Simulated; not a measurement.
# EuKH2, PBE: a self-consistent calculation at fixed positions

Program: an electronic-structure code (development build), plane waves with its own PAW datasets. The cell is a known structure type with other elements put in, then strained and with its atoms displaced. It was generated, and needn't be a real material.

## Input

Lengths are in Å, energies in eV and positions fractional. Keys for the starting density, mixing and convergence are left out.

```yaml
crystal:
  lattice:
    - [3.653543, -0.01237, -0.038681]
    - [-1.837484, 3.2722, -0.003926]
    - [-1.898997, 1.047172, 6.684207]
  atoms:
    - { symbol: Eu, position: [0.492831, 0.459425, 0.536773] }
    - { symbol: K, position: [0.01886, 0.077446, 0.988447] }
    - { symbol: H, position: [0.267956, 0.753104, 0.717139] }
    - { symbol: H, position: [0.676493, 0.151947, 0.279746] }
kpoints:
  mp_grid: { grid: [6, 6, 3], shift: [0.0, 0.5, 0.0] }
magnetization:
  spin_polarized: false
scf:
  occupations: { method: fermi_dirac }
  lower_state_search: "off"
hamiltonian:
  pseudopotentials: { kind: paw }
  xc: pbe
basis:
  ecutwfc: 420
```

## Result

- Free energy: -10329.8378 eV per cell, -2582.4594 eV per atom (its zero depends on the PAW datasets)
- Energy extrapolated to zero smearing: -10329.4041 eV per cell
- Valence electrons: 28
- k-points at the start of the run: 54
- Spin: not polarised

Electrons near each atom are the smooth valence density's integral over a sphere (radii in Å: Eu 1.40, K 1.40, H 0.66). The spheres may overlap, only waves up to 11 Å⁻¹ are summed, and the values aren't ionic charges.

| Atom | Electrons |
|---|---|
| Eu 1 | 14.76 |
| K 2 | 7.89 |
| H 3 | 0.63 |
| H 4 | 0.59 |

Long-wave Fourier components of the smooth valence density, as its integral over the cell times exp(-iG·r), in electrons:

| h k l | d, Å | Re | Im |
|---|---|---|---|
| 0 0 1 | 6.671 | -7.13 | 3.95 |
| 0 0 2 | 3.336 | 13.3 | -4.02 |
| 0 1 0 | 3.231 | -4.59 | -4.94 |
| 1 -1 -1 | 3.163 | -4.67 | 1.27 |
| 1 0 0 | 3.127 | -5.15 | -1.12 |
| 0 1 1 | 3.091 | 13.1 | -2.32 |
| 1 0 -1 | 3.052 | 13.0 | 1.44 |
| 1 -1 0 | 3.036 | 12.7 | 0.02 |
| 0 1 -1 | 2.753 | 13.0 | 2.07 |
| 1 -1 -2 | 2.708 | 14.2 | 3.02 |
| 1 0 1 | 2.653 | 14.3 | -1.56 |
| 1 0 -2 | 2.520 | -2.33 | -4.93 |
| 0 1 2 | 2.513 | -3.99 | 0.28 |
| 1 -1 1 | 2.485 | -3.30 | 5.17 |

This state isn't known to be the ground state.
